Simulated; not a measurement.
# Ge6V2, LDA: a self-consistent calculation at fixed positions

Program: an electronic-structure code (development build), plane waves with its own PAW datasets. The cell matches entry 1539272 of the Crystallography Open Database, at 1.044 times its volume per atom.

## Input

Lengths are in Å, energies in eV and positions fractional. Keys for the starting density, mixing and convergence are left out.

```yaml
crystal:
  lattice:
    - [4.83774086, 0.0, 0.0]
    - [0.0, 4.83774086, 0.0]
    - [0.0, 0.0, 4.83774086]
  atoms:
    - { symbol: Ge, position: [0.25, 0.0, 0.5] }
    - { symbol: Ge, position: [0.5, 0.75, 0.0] }
    - { symbol: Ge, position: [0.75, 0.0, 0.5] }
    - { symbol: Ge, position: [0.5, 0.25, 0.0] }
    - { symbol: Ge, position: [0.0, 0.5, 0.75] }
    - { symbol: Ge, position: [0.0, 0.5, 0.25] }
    - { symbol: V, position: [0.0, 0.0, 0.0] }
    - { symbol: V, position: [0.5, 0.5, 0.5] }
kpoints:
  mp_grid: { grid: [4, 4, 4], shift: [0.0, 0.0, 0.0] }
magnetization:
  spin_polarized: false
scf:
  occupations: { method: fermi_dirac, width: 0.0738 }
  lower_state_search: "off"
hamiltonian:
  pseudopotentials: { kind: paw }
  xc: lda
basis:
  ecutwfc: 420
```

## Result

- Free energy: -31013.6030 eV per cell, -3876.7004 eV per atom (its zero depends on the PAW datasets)
- Energy extrapolated to zero smearing: -31013.5073 eV per cell
- Valence electrons: 110
- k-points at the start of the run: 10
- Spin: not polarised

Electrons near each atom are the smooth valence density's integral over a sphere (radii in Å: Ge 1.40, V 1.40). The spheres may overlap, only waves up to 11 Å⁻¹ are summed, and the values aren't ionic charges.

| Atom | Electrons |
|---|---|
| Ge 1 | 13.26 |
| Ge 2 | 13.26 |
| Ge 3 | 13.26 |
| Ge 4 | 13.26 |
| Ge 5 | 13.26 |
| Ge 6 | 13.26 |
| V 7 | 12.57 |
| V 8 | 12.57 |

Long-wave Fourier components of the smooth valence density, as its integral over the cell times exp(-iG·r), in electrons:

| h k l | d, Å | Re | Im |
|---|---|---|---|
| 0 1 1 | 3.421 | -2.42 | 0.00 |
| 0 1 -1 | 3.421 | -2.42 | 0.00 |
| 1 0 1 | 3.421 | -2.42 | 0.00 |
| 1 0 -1 | 3.421 | -2.42 | 0.00 |
| 1 1 0 | 3.421 | -2.42 | 0.00 |
| 1 -1 0 | 3.421 | -2.42 | 0.00 |
| 0 0 2 | 2.419 | 30.8 | 0.00 |
| 0 2 0 | 2.419 | 30.8 | 0.00 |
| 2 0 0 | 2.419 | 30.8 | 0.00 |
| 0 1 2 | 2.163 | 31.1 | 0.00 |
| 0 1 -2 | 2.163 | 31.1 | 0.00 |
| 0 2 1 | 2.163 | -31.1 | 0.00 |
| 0 2 -1 | 2.163 | -31.1 | 0.00 |
| 1 0 2 | 2.163 | -31.1 | 0.00 |

This state isn't known to be the ground state.
